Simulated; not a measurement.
# Br4, Hartree-Fock: a self-consistent calculation at fixed positions

Program: an electronic-structure code (development build), plane waves with its own PAW datasets. The cell is a known structure type with other elements put in, at an estimated volume. It was generated, and needn't be a real material.

## Input

Lengths are in Å, energies in eV and positions fractional. Keys for the starting density, mixing and convergence are left out.

```yaml
crystal:
  lattice:
    - [3.324951, 2.396718, 0.0]
    - [3.324951, -2.396718, 0.0]
    - [0.0, 0.0, -8.62472]
  atoms:
    - { symbol: Br, position: [0.1219, 0.8781, 0.8994] }
    - { symbol: Br, position: [0.3781, 0.6219, 0.3994] }
    - { symbol: Br, position: [0.8781, 0.1219, 0.1006] }
    - { symbol: Br, position: [0.6219, 0.3781, 0.6006] }
kpoints:
  mp_grid: { grid: [3, 3, 1], shift: [0, 0, 0] }
magnetization:
  spin_polarized: false
scf:
  occupations: { method: gaussian, width: 0.0354 }
hamiltonian:
  pseudopotentials: { kind: paw }
  xc: hf
basis:
  ecutwfc: 420
```

## Result

The hybrid ran on the mesh above. Its free energy and density were then corrected to a 5×5×2 mesh, by adding the change that a PBE run showed between the two meshes.

- Free energy: -10973.9917 eV per cell, -2743.4979 eV per atom (its zero depends on the PAW datasets)
- Valence electrons: 28
- k-points at the start of the run: 4
- Spin: not polarised

Electrons near each atom are the smooth valence density's integral over a sphere (radii in Å: Br 1.40). The spheres may overlap, only waves up to 11 Å⁻¹ are summed, and the values aren't ionic charges.

| Atom | Electrons |
|---|---|
| Br 1 | 6.28 |
| Br 2 | 6.28 |
| Br 3 | 6.28 |
| Br 4 | 6.28 |

Long-wave Fourier components of the smooth valence density, as its integral over the cell times exp(-iG·r), in electrons:

| h k l | d, Å | Re | Im |
|---|---|---|---|
| 0 0 2 | 4.312 | 5.46 | 0.00 |
| 0 1 1 | 3.545 | 8.27 | 0.00 |
| 0 1 -1 | 3.545 | 8.27 | 0.00 |
| 1 0 1 | 3.545 | 8.27 | 0.00 |
| 1 0 -1 | 3.545 | 8.27 | 0.00 |
| 1 1 0 | 3.325 | 12.8 | 0.00 |
| 0 1 2 | 2.888 | -6.95 | 0.00 |
| 0 1 -2 | 2.888 | 6.95 | 0.00 |
| 1 0 2 | 2.888 | 6.95 | 0.00 |
| 1 0 -2 | 2.888 | -6.95 | 0.00 |
| 1 1 2 | 2.633 | 2.67 | 0.00 |
| 1 1 -2 | 2.633 | 2.67 | 0.00 |
| 1 -1 0 | 2.397 | 0.45 | 0.00 |
| 0 1 3 | 2.312 | -1.86 | 0.00 |

A later search on this cell and these settings reached a state 11 meV per atom lower, so the state above isn't the ground state.
